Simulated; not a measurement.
# Mo4Zr2, PBE: a self-consistent calculation at fixed positions

Program: an electronic-structure code (development build), plane waves with its own PAW datasets. The cell is strained, with displaced atoms. It was generated, and needn't be a real material.

## Input

Lengths are in Å, energies in eV and positions fractional. Keys for the starting density, mixing and convergence are left out.

```yaml
crystal:
  lattice:
    - [0.075125, 3.799896, 3.813951]
    - [3.798063, 0.074271, 3.814805]
    - [3.846889, 3.849576, 0.025445]
  atoms:
    - { symbol: Mo, position: [0.659577, 0.628182, 0.615385] }
    - { symbol: Mo, position: [0.152376, 0.627819, 0.616071] }
    - { symbol: Mo, position: [0.636207, 0.680349, 0.055337] }
    - { symbol: Mo, position: [0.617542, 0.137622, 0.607027] }
    - { symbol: Zr, position: [0.974703, 0.996537, 0.97397] }
    - { symbol: Zr, position: [0.23225, 0.267424, 0.26312] }
kpoints:
  mp_grid: { grid: [4, 4, 4], shift: [0.0, 0.0, 0.0] }
magnetization:
  spin_polarized: false
scf:
  occupations: { method: fermi_dirac }
  lower_state_search: "off"
hamiltonian:
  pseudopotentials: { kind: paw }
  xc: pbe
basis:
  ecutwfc: 420
```

## Result

- Free energy: -28191.3093 eV per cell, -4698.5515 eV per atom (its zero depends on the PAW datasets)
- Energy extrapolated to zero smearing: -28191.2313 eV per cell
- Valence electrons: 80
- k-points at the start of the run: 36
- Spin: not polarised

Electrons near each atom are the smooth valence density's integral over a sphere (radii in Å: Mo 1.40, Zr 1.40). The spheres may overlap, only waves up to 11 Å⁻¹ are summed, and the values aren't ionic charges.

| Atom | Electrons |
|---|---|
| Mo 1 | 12.94 |
| Mo 2 | 12.93 |
| Mo 3 | 13.01 |
| Mo 4 | 13.00 |
| Zr 5 | 10.07 |
| Zr 6 | 10.02 |

Long-wave Fourier components of the smooth valence density, as its integral over the cell times exp(-iG·r), in electrons:

| h k l | d, Å | Re | Im |
|---|---|---|---|
| 1 1 1 | 4.445 | -5.20 | -4.67 |
| 0 0 1 | 4.406 | -6.38 | 9.89 |
| 0 1 0 | 4.330 | -4.64 | 8.36 |
| 1 0 0 | 4.329 | -4.92 | 8.13 |
| 1 1 0 | 3.801 | -4.17 | 2.25 |
| 1 0 1 | 3.786 | -2.69 | 1.69 |
| 0 1 1 | 3.783 | -0.41 | 2.79 |
| 1 1 2 | 2.721 | 10.3 | 0.19 |
| 2 1 1 | 2.691 | 10.4 | 7.85 |
| 1 2 1 | 2.691 | 9.51 | -1.00 |
| 0 1 -1 | 2.674 | 12.2 | 4.21 |
| 1 0 -1 | 2.673 | 10.9 | 3.56 |
| 1 -1 0 | 2.634 | 9.54 | 2.50 |
| 2 1 2 | 2.310 | 8.56 | -10.5 |

This state isn't known to be the ground state.
